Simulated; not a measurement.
# TlK2F6Bi, r2SCAN: a self-consistent calculation at fixed positions

Program: an electronic-structure code (development build), plane waves with its own PAW datasets. The cell is a known structure type with other elements put in, then strained and with its atoms displaced. It was generated, and needn't be a real material.

## Input

Lengths are in Å, energies in eV and positions fractional. Keys for the starting density, mixing and convergence are left out.

```yaml
crystal:
  lattice:
    - [0.001096, 4.675582, 4.689122]
    - [4.709249, -0.020157, 4.710375]
    - [4.693002, 4.680587, -0.003909]
  atoms:
    - { symbol: Tl, position: [0.498978, 0.496262, 0.493428] }
    - { symbol: K, position: [0.24847, 0.255603, 0.249716] }
    - { symbol: K, position: [0.742665, 0.743746, 0.759805] }
    - { symbol: F, position: [0.771502, 0.225772, 0.228521] }
    - { symbol: F, position: [0.225719, 0.767356, 0.22684] }
    - { symbol: F, position: [0.226828, 0.774702, 0.772572] }
    - { symbol: F, position: [0.766849, 0.227378, 0.772919] }
    - { symbol: F, position: [0.223336, 0.240531, 0.77475] }
    - { symbol: F, position: [0.780012, 0.777905, 0.215577] }
    - { symbol: Bi, position: [0.990496, 0.988575, 0.014982] }
kpoints:
  mp_grid: { grid: [4, 4, 4], shift: [0.5, 0.0, 0.0] }
magnetization:
  spin_polarized: false
scf:
  occupations: { method: fermi_dirac }
  lower_state_search: "off"
hamiltonian:
  pseudopotentials: { kind: paw }
  xc: r2scan
basis:
  ecutwfc: 500
```

## Result

- Free energy: -31819.7934 eV per cell, -3181.9793 eV per atom (its zero depends on the PAW datasets)
- Energy extrapolated to zero smearing: -31819.7934 eV per cell
- Valence electrons: 88
- k-points at the start of the run: 32
- Spin: not polarised

Electrons near each atom are the smooth valence density's integral over a sphere (radii in Å: Tl 1.40, K 1.40, F 0.96, Bi 1.40). The spheres may overlap, only waves up to 11 Å⁻¹ are summed, and the values aren't ionic charges.

| Atom | Electrons |
|---|---|
| Tl 1 | 11.21 |
| K 2 | 7.76 |
| K 3 | 7.76 |
| F 4 | 6.75 |
| F 5 | 6.75 |
| F 6 | 6.73 |
| F 7 | 6.73 |
| F 8 | 6.71 |
| F 9 | 6.79 |
| Bi 10 | 13.04 |

Long-wave Fourier components of the smooth valence density, as its integral over the cell times exp(-iG·r), in electrons:

| h k l | d, Å | Re | Im |
|---|---|---|---|
| 0 1 0 | 5.446 | 5.98 | 0.45 |
| 0 0 1 | 5.421 | 7.91 | -1.35 |
| 1 1 1 | 5.415 | 7.05 | -0.30 |
| 1 0 0 | 5.413 | 6.93 | 0.59 |
| 1 1 0 | 4.702 | 20.8 | 2.65 |
| 0 1 1 | 4.700 | 20.8 | 0.69 |
| 1 0 1 | 4.688 | 20.7 | 0.12 |
| 1 2 1 | 3.330 | 16.4 | 3.40 |
| 0 1 -1 | 3.329 | 16.5 | 2.38 |
| 1 -1 0 | 3.325 | 16.4 | 0.47 |
| 1 0 -1 | 3.318 | 16.7 | 2.23 |
| 1 1 2 | 3.314 | 16.5 | -0.47 |
| 2 1 1 | 3.311 | 16.4 | 1.56 |
| 1 2 0 | 2.842 | 0.44 | 1.83 |

This state isn't known to be the ground state.
